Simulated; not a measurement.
# TiCl3F, r2SCAN: a self-consistent calculation at fixed positions

Program: an electronic-structure code (development build), plane waves with its own PAW datasets. The system is an isolated atom, molecule or cluster in a periodic box.

## Input

Lengths are in Å, energies in eV and positions fractional. Keys for the starting density, mixing and convergence are left out.

```yaml
crystal:
  lattice:
    - [12.056696, 0.0, 0.0]
    - [0.0, 11.947033, 0.0]
    - [0.0, 0.0, 11.666625]
  atoms:
    - { symbol: Ti, position: [0.553755484, 0.529427768, 0.57483883] }
    - { symbol: Cl, position: [0.664822142, 0.338254492, 0.613248796] }
    - { symbol: Cl, position: [0.335177858, 0.511798616, 0.639156626] }
    - { symbol: Cl, position: [0.561688843, 0.571516869, 0.346384441] }
    - { symbol: F, position: [0.632572505, 0.661745508, 0.653615559] }
kpoints:
  mp_grid: { grid: [1, 1, 1], shift: [0.0, 0.0, 0.0] }
magnetization:
  spin_polarized: false
scf:
  occupations: { method: gaussian, width: 0.1511 }
  lower_state_search: "off"
hamiltonian:
  pseudopotentials: { kind: paw }
  xc: r2scan
basis:
  ecutwfc: 500
```

## Result

- Free energy: -6567.7203 eV per cell, -1313.5441 eV per atom (its zero depends on the PAW datasets)
- Energy extrapolated to zero smearing: -6567.7203 eV per cell
- Valence electrons: 40
- k-points at the start of the run: 1
- Spin: not polarised

Electrons near each atom are the smooth valence density's integral over a sphere (radii in Å: Ti 1.40, Cl 1.28, F 0.96). The spheres may overlap, only waves up to 11 Å⁻¹ are summed, and the values aren't ionic charges.

| Atom | Electrons |
|---|---|
| Ti 1 | 10.13 |
| Cl 2 | 6.03 |
| Cl 3 | 6.02 |
| Cl 4 | 6.02 |
| F 5 | 6.59 |

Long-wave Fourier components of the smooth valence density, as its integral over the cell times exp(-iG·r), in electrons:

| h k l | d, Å | Re | Im |
|---|---|---|---|
| 1 0 0 | 12.057 | -28.3 | 11.4 |
| 0 1 0 | 11.947 | -31.0 | 5.68 |
| 0 0 1 | 11.667 | -27.1 | 14.8 |
| 1 1 0 | 8.486 | 21.8 | -11.5 |
| 1 -1 0 | 8.486 | 23.6 | 0.10 |
| 1 0 1 | 8.384 | 16.4 | -16.1 |
| 1 0 -1 | 8.384 | 22.7 | 0.03 |
| 0 1 1 | 8.347 | 21.2 | -12.9 |
| 0 1 -1 | 8.347 | 21.5 | 7.23 |
| 1 1 1 | 6.863 | -16.0 | 13.4 |
| 1 1 -1 | 6.863 | -16.2 | 1.92 |
| 1 -1 1 | 6.863 | -16.5 | 6.27 |
| 1 -1 -1 | 6.863 | -15.2 | -4.16 |
| 2 0 0 | 6.028 | 5.52 | -16.9 |

This state isn't known to be the ground state.
